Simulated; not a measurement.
# NbO8F2Rb, a composed functional: a self-consistent calculation at fixed positions

Program: an electronic-structure code (development build), plane waves with its own PAW datasets. The cell is a known structure type with other elements put in, at an estimated volume. It was generated, and needn't be a real material.

## Input

Lengths are in Å, energies in eV and positions fractional. Keys for the starting density, mixing and convergence are left out.

```yaml
crystal:
  lattice:
    - [4.233723, 2.549789, 0.0]
    - [4.233723, -2.549789, 0.0]
    - [0.482656, 0.0, -8.606031]
  atoms:
    - { symbol: Nb, position: [0.0, 0.0, 0.5] }
    - { symbol: O, position: [0.7888, 0.7888, 0.5811] }
    - { symbol: O, position: [0.2112, 0.2112, 0.4189] }
    - { symbol: O, position: [0.6787, 0.6787, 0.851] }
    - { symbol: O, position: [0.3213, 0.3213, 0.149] }
    - { symbol: O, position: [0.3119, 0.7859, 0.6478] }
    - { symbol: O, position: [0.2141, 0.6881, 0.3522] }
    - { symbol: O, position: [0.6881, 0.2141, 0.3522] }
    - { symbol: O, position: [0.7859, 0.3119, 0.6478] }
    - { symbol: F, position: [0.6436, 0.6436, 0.6925] }
    - { symbol: F, position: [0.3564, 0.3564, 0.3075] }
    - { symbol: Rb, position: [0.0, 0.0, 0.0] }
kpoints:
  mp_grid: { grid: [4, 4, 2], shift: [0.5, 0.5, 0.0] }
magnetization:
  spin_polarized: false
scf:
  occupations: { method: fermi_dirac, width: 0.0661 }
  lower_state_search: "off"
hamiltonian:
  pseudopotentials: { kind: paw }
  xc: { exchange: { pbe: 0.48, rpw86: 0.52 }, correlation: pbe }
basis:
  ecutwfc: 420
```

## Result

- Free energy: -14009.7995 eV per cell, -1167.4833 eV per atom (its zero depends on the PAW datasets)
- Energy extrapolated to zero smearing: -14009.7740 eV per cell
- Valence electrons: 84
- k-points at the start of the run: 12
- Spin: not polarised

Electrons near each atom are the smooth valence density's integral over a sphere (radii in Å: Nb 1.40, O 0.95, F 0.96, Rb 1.40). The spheres may overlap, only waves up to 11 Å⁻¹ are summed, and the values aren't ionic charges.

| Atom | Electrons |
|---|---|
| Nb 1 | 12.68 |
| O 2 | 5.67 |
| O 3 | 5.67 |
| O 4 | 5.55 |
| O 5 | 5.55 |
| O 6 | 5.66 |
| O 7 | 5.66 |
| O 8 | 5.66 |
| O 9 | 5.66 |
| F 10 | 6.95 |
| F 11 | 6.95 |
| Rb 12 | 7.43 |

Long-wave Fourier components of the smooth valence density, as its integral over the cell times exp(-iG·r), in electrons:

| h k l | d, Å | Re | Im |
|---|---|---|---|
| 0 0 1 | 8.606 | -25.7 | 0.00 |
| 0 1 0 | 4.367 | 4.24 | 0.00 |
| 1 0 0 | 4.367 | 4.24 | 0.00 |
| 0 0 2 | 4.303 | 2.62 | 0.00 |
| 1 1 0 | 4.227 | 13.4 | 0.00 |
| 0 1 1 | 3.940 | -24.7 | 0.00 |
| 1 0 1 | 3.940 | -24.7 | 0.00 |
| 1 1 1 | 3.881 | 15.5 | 0.00 |
| 0 1 -1 | 3.849 | 16.2 | 0.00 |
| 1 0 -1 | 3.849 | 16.2 | 0.00 |
| 1 1 -1 | 3.713 | -30.3 | 0.00 |
| 0 1 2 | 3.110 | 23.7 | 0.00 |
| 1 0 2 | 3.110 | 23.7 | 0.00 |
| 1 1 2 | 3.104 | 0.33 | 0.00 |

This state isn't known to be the ground state.
